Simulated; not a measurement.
# Bi2Au4Si6, PBE: a self-consistent calculation at fixed positions

Program: an electronic-structure code (development build), plane waves with its own PAW datasets. The cell is a known structure type with other elements put in, then strained and with its atoms displaced. It was generated, and needn't be a real material.

## Input

Lengths are in Å, energies in eV and positions fractional. Keys for the starting density, mixing and convergence are left out.

```yaml
crystal:
  lattice:
    - [3.703889, -0.006077, -0.025963]
    - [-0.01596, 9.358087, -0.168601]
    - [-0.040851, -0.10101, 5.919683]
  atoms:
    - { symbol: Bi, position: [0.977478, 0.590479, 0.981401] }
    - { symbol: Bi, position: [0.922735, 0.416169, 0.448054] }
    - { symbol: Au, position: [0.47695, 0.046827, 0.964918] }
    - { symbol: Au, position: [0.516268, 0.943934, 0.482367] }
    - { symbol: Au, position: [0.959691, 0.304794, 0.990747] }
    - { symbol: Au, position: [0.065308, 0.719799, 0.512149] }
    - { symbol: Si, position: [0.526714, 0.226308, 0.671032] }
    - { symbol: Si, position: [0.454099, 0.786118, 0.204783] }
    - { symbol: Si, position: [0.488715, 0.447595, 0.131263] }
    - { symbol: Si, position: [0.500986, 0.559179, 0.693024] }
    - { symbol: Si, position: [0.082153, 0.140166, 0.385765] }
    - { symbol: Si, position: [0.010958, 0.850349, 0.805801] }
kpoints:
  mp_grid: { grid: [5, 2, 3], shift: [0.0, 0.0, 0.5] }
magnetization:
  spin_polarized: false
scf:
  occupations: { method: gaussian, width: 0.1873 }
  lower_state_search: "off"
hamiltonian:
  pseudopotentials: { kind: paw }
  xc: pbe
basis:
  ecutwfc: 420
```

## Result

- Free energy: -81192.8674 eV per cell, -6766.0723 eV per atom (its zero depends on the PAW datasets)
- Energy extrapolated to zero smearing: -81192.8279 eV per cell
- Valence electrons: 130
- k-points at the start of the run: 16
- Spin: not polarised

Electrons near each atom are the smooth valence density's integral over a sphere (radii in Å: Bi 1.40, Au 1.40, Si 1.40). The spheres may overlap, only waves up to 11 Å⁻¹ are summed, and the values aren't ionic charges.

| Atom | Electrons |
|---|---|
| Bi 1 | 13.42 |
| Bi 2 | 13.25 |
| Au 3 | 17.85 |
| Au 4 | 18.16 |
| Au 5 | 18.20 |
| Au 6 | 18.40 |
| Si 7 | 3.46 |
| Si 8 | 3.68 |
| Si 9 | 4.08 |
| Si 10 | 3.78 |
| Si 11 | 3.27 |
| Si 12 | 3.76 |

Long-wave Fourier components of the smooth valence density, as its integral over the cell times exp(-iG·r), in electrons:

| h k l | d, Å | Re | Im |
|---|---|---|---|
| 0 1 0 | 9.354 | -0.01 | 2.41 |
| 0 0 1 | 5.917 | -0.46 | 2.64 |
| 0 1 -1 | 5.081 | -2.66 | -28.2 |
| 0 1 1 | 4.923 | -5.36 | -22.3 |
| 0 2 0 | 4.677 | 6.69 | 5.16 |
| 0 2 -1 | 3.733 | -3.33 | -14.3 |
| 1 0 0 | 3.704 | 12.9 | 1.95 |
| 0 2 1 | 3.608 | 9.80 | -16.8 |
| 1 -1 0 | 3.448 | -50.1 | -5.97 |
| 1 1 0 | 3.439 | -32.6 | -5.80 |
| 1 0 -1 | 3.159 | 0.64 | 3.49 |
| 1 0 1 | 3.120 | 2.54 | 1.80 |
| 0 3 0 | 3.118 | 27.1 | -2.90 |
| 1 1 -1 | 3.007 | -0.26 | -8.18 |

This state isn't known to be the ground state.
